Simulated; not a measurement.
# HgF2, PBE: a self-consistent calculation at fixed positions

Program: an electronic-structure code (development build), plane waves with its own PAW datasets. The cell is a slab in vacuum. It was generated, and needn't be a real material.

## Input

Lengths are in Å, energies in eV and positions fractional. Keys for the starting density, mixing and convergence are left out.

```yaml
crystal:
  lattice:
    - [3.943883, 0.0, 0.0]
    - [-1.980976, 3.396294, 0.0]
    - [0.0, 0.0, 14.758426]
  atoms:
    - { symbol: Hg, position: [0.825713, 0.167564, 0.098605] }
    - { symbol: F, position: [0.481649, 0.487302, 0.163443] }
    - { symbol: F, position: [0.187627, 0.880535, 0.049468] }
kpoints:
  mp_grid: { grid: [5, 5, 1], shift: [0.5, 0.5, 0.0] }
magnetization:
  spin_polarized: false
scf:
  occupations: { method: fermi_dirac }
  lower_state_search: "off"
hamiltonian:
  pseudopotentials: { kind: paw }
  xc: pbe
basis:
  ecutwfc: 420
```

## Result

- Free energy: -15428.4520 eV per cell, -5142.8173 eV per atom (its zero depends on the PAW datasets)
- Energy extrapolated to zero smearing: -15428.4520 eV per cell
- Valence electrons: 34
- k-points at the start of the run: 13
- Spin: not polarised

Electrons near each atom are the smooth valence density's integral over a sphere (radii in Å: Hg 1.40, F 0.96). The spheres may overlap, only waves up to 11 Å⁻¹ are summed, and the values aren't ionic charges.

| Atom | Electrons |
|---|---|
| Hg 1 | 18.22 |
| F 2 | 6.59 |
| F 3 | 6.61 |

Long-wave Fourier components of the smooth valence density, as its integral over the cell times exp(-iG·r), in electrons:

| h k l | d, Å | Re | Im |
|---|---|---|---|
| 0 0 1 | 14.758 | 26.1 | -19.4 |
| 0 0 2 | 7.379 | 8.24 | -27.1 |
| 0 0 3 | 4.920 | -7.23 | -21.2 |
| 0 0 4 | 3.690 | -12.8 | -9.58 |
| 1 -1 0 | 3.415 | -3.66 | 6.17 |
| 1 0 0 | 3.407 | 2.67 | 6.05 |
| 0 1 0 | 3.396 | 5.17 | -8.30 |
| 1 -1 1 | 3.327 | 0.14 | 4.04 |
| 1 -1 -1 | 3.327 | -9.98 | 4.19 |
| 1 0 1 | 3.319 | 8.87 | 4.96 |
| 1 0 -1 | 3.319 | -0.59 | 3.61 |
| 0 1 1 | 3.310 | 0.49 | -6.16 |
| 0 1 -1 | 3.310 | 12.4 | -5.75 |
| 1 -1 2 | 3.099 | 0.81 | 1.95 |

This state isn't known to be the ground state.
